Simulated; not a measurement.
# Zr4Pd12, PBE: a self-consistent calculation at fixed positions

Program: an electronic-structure code (development build), plane waves with its own PAW datasets. The cell is strained, with displaced atoms. It was generated, and needn't be a real material.

## Input

Lengths are in Å, energies in eV and positions fractional. Keys for the starting density, mixing and convergence are left out.

```yaml
crystal:
  lattice:
    - [2.833795, 4.933655, 0.009452]
    - [-2.913734, 4.979807, -0.031951]
    - [0.068131, -0.021376, 9.39534]
  atoms:
    - { symbol: Zr, position: [0.990012, 0.999198, 0.008562] }
    - { symbol: Zr, position: [0.003024, 0.994744, 0.495663] }
    - { symbol: Zr, position: [0.33485, 0.325034, 0.246174] }
    - { symbol: Zr, position: [0.667557, 0.656792, 0.748932] }
    - { symbol: Pd, position: [0.831509, 0.831655, 0.253698] }
    - { symbol: Pd, position: [0.167972, 0.670773, 0.752101] }
    - { symbol: Pd, position: [0.335341, 0.838614, 0.249257] }
    - { symbol: Pd, position: [0.167073, 0.162637, 0.753615] }
    - { symbol: Pd, position: [0.833863, 0.337404, 0.251537] }
    - { symbol: Pd, position: [0.667208, 0.165031, 0.751064] }
    - { symbol: Pd, position: [0.50152, 0.506522, 0.999151] }
    - { symbol: Pd, position: [0.499292, 0.009334, 0.503466] }
    - { symbol: Pd, position: [0.992744, 0.509407, 0.999274] }
    - { symbol: Pd, position: [0.49089, 0.504904, 0.499455] }
    - { symbol: Pd, position: [0.498918, 0.998949, 0.002494] }
    - { symbol: Pd, position: [0.997631, 0.511396, 0.504397] }
kpoints:
  mp_grid: { grid: [4, 4, 2], shift: [0.5, 0.5, 0.5] }
magnetization:
  spin_polarized: false
scf:
  occupations: { method: fermi_dirac }
  lower_state_search: "off"
hamiltonian:
  pseudopotentials: { kind: paw }
  xc: pbe
basis:
  ecutwfc: 420
```

## Result

- Free energy: -100422.6042 eV per cell, -6276.4128 eV per atom (its zero depends on the PAW datasets)
- Energy extrapolated to zero smearing: -100422.5482 eV per cell
- Valence electrons: 264
- k-points at the start of the run: 16
- Spin: not polarised

Electrons near each atom are the smooth valence density's integral over a sphere (radii in Å: Zr 1.40, Pd 1.40). The spheres may overlap, only waves up to 11 Å⁻¹ are summed, and the values aren't ionic charges.

| Atom | Electrons |
|---|---|
| Zr 1 | 9.99 |
| Zr 2 | 9.98 |
| Zr 3 | 9.98 |
| Zr 4 | 9.99 |
| Pd 5 | 17.39 |
| Pd 6 | 17.37 |
| Pd 7 | 17.38 |
| Pd 8 | 17.34 |
| Pd 9 | 17.37 |
| Pd 10 | 17.35 |
| Pd 11 | 17.37 |
| Pd 12 | 17.36 |
| Pd 13 | 17.37 |
| Pd 14 | 17.36 |
| Pd 15 | 17.38 |
| Pd 16 | 17.37 |

Long-wave Fourier components of the smooth valence density, as the integral over the cell of the density times exp(-iG·r), in electrons:

| h k l | d, Å | Re | Im |
|---|---|---|---|
| 0 0 1 | 9.395 | 0.43 | -0.18 |
| 0 1 0 | 5.006 | -5.48 | 2.60 |
| 1 1 0 | 4.956 | -6.75 | 0.52 |
| 1 0 0 | 4.937 | -6.65 | 0.57 |
| 0 0 2 | 4.697 | -0.07 | -0.42 |
| 0 1 -1 | 4.446 | -10.5 | 1.24 |
| 1 1 -1 | 4.391 | 11.2 | -3.71 |
| 0 1 1 | 4.391 | 10.6 | -0.97 |
| 1 0 1 | 4.389 | 11.0 | 0.95 |
| 1 1 1 | 4.376 | -11.2 | -0.95 |
| 1 0 -1 | 4.352 | -11.3 | 1.03 |
| 0 1 -2 | 3.451 | -18.8 | 2.63 |
| 1 0 2 | 3.421 | -18.3 | 1.02 |
| 1 1 -2 | 3.417 | -17.8 | 1.57 |

This state isn't known to be the ground state.
